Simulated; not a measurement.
# Rb4Pb2Cd2, a composed functional: a self-consistent calculation at fixed positions

Program: an electronic-structure code (development build), plane waves with its own PAW datasets. The cell is a known structure type with other elements put in, then strained and with its atoms displaced. It was generated, and needn't be a real material.

## Input

Lengths are in Å, energies in eV and positions fractional. Keys for the starting density, mixing and convergence are left out.

```yaml
crystal:
  lattice:
    - [-6.816761, 0.130881, 0.115625]
    - [-0.010904, -4.136773, 5.678597]
    - [-0.185236, 4.244003, 5.762796]
  atoms:
    - { symbol: Rb, position: [0.739984, 0.31096, 0.995252] }
    - { symbol: Rb, position: [0.288812, 0.989307, 0.333503] }
    - { symbol: Rb, position: [0.766941, 0.983512, 0.643663] }
    - { symbol: Rb, position: [0.238313, 0.712959, 0.938927] }
    - { symbol: Pb, position: [0.767659, 0.769886, 0.254741] }
    - { symbol: Pb, position: [0.222222, 0.219648, 0.778678] }
    - { symbol: Cd, position: [0.016878, 0.518464, 0.479863] }
    - { symbol: Cd, position: [0.519668, 0.466908, 0.498592] }
kpoints:
  mp_grid: { grid: [3, 3, 3], shift: [0.5, 0.0, 0.0] }
magnetization:
  spin_polarized: false
scf:
  occupations: { method: fermi_dirac, width: 0.0109 }
  lower_state_search: "off"
hamiltonian:
  pseudopotentials: { kind: paw }
  xc:
    exchange: { pbe: { weight: 1.0, kappa: 0.608, mu: 0.2496 } }
    correlation: pbe
basis:
  ecutwfc: 420
```

## Result

- Free energy: -53552.6559 eV per cell, -6694.0820 eV per atom (its zero depends on the PAW datasets)
- Energy extrapolated to zero smearing: -53552.6559 eV per cell
- Valence electrons: 104
- k-points at the start of the run: 14
- Spin: not polarised

Electrons near each atom are the smooth valence density's integral over a sphere (radii in Å: Rb 1.40, Pb 1.40, Cd 1.40). The spheres may overlap, only waves up to 11 Å⁻¹ are summed, and the values aren't ionic charges.

| Atom | Electrons |
|---|---|
| Rb 1 | 7.46 |
| Rb 2 | 7.46 |
| Rb 3 | 7.46 |
| Rb 4 | 7.46 |
| Pb 5 | 12.15 |
| Pb 6 | 12.09 |
| Cd 7 | 18.76 |
| Cd 8 | 18.72 |

Long-wave Fourier components of the smooth valence density, as its integral over the cell times exp(-iG·r), in electrons:

| h k l | d, Å | Re | Im |
|---|---|---|---|
| 0 0 1 | 6.817 | -28.7 | -0.25 |
| 1 0 0 | 6.810 | 2.63 | 0.59 |
| 0 1 0 | 6.698 | -22.0 | 0.03 |
| 0 1 1 | 5.718 | 44.0 | 0.24 |
| 1 0 1 | 4.948 | 14.0 | -2.23 |
| 1 -1 0 | 4.804 | 8.25 | -7.25 |
| 1 1 0 | 4.747 | -9.39 | 3.84 |
| 1 0 -1 | 4.697 | -12.1 | -3.50 |
| 1 1 1 | 4.453 | 5.67 | -0.97 |
| 1 -1 -1 | 4.308 | 1.10 | 1.05 |
| 0 1 -1 | 4.187 | 4.22 | -3.02 |
| 1 -1 1 | 3.632 | -15.4 | 4.72 |
| 1 1 -1 | 3.506 | 11.1 | -10.7 |
| 0 1 2 | 3.494 | -38.1 | -8.06 |

This state isn't known to be the ground state.
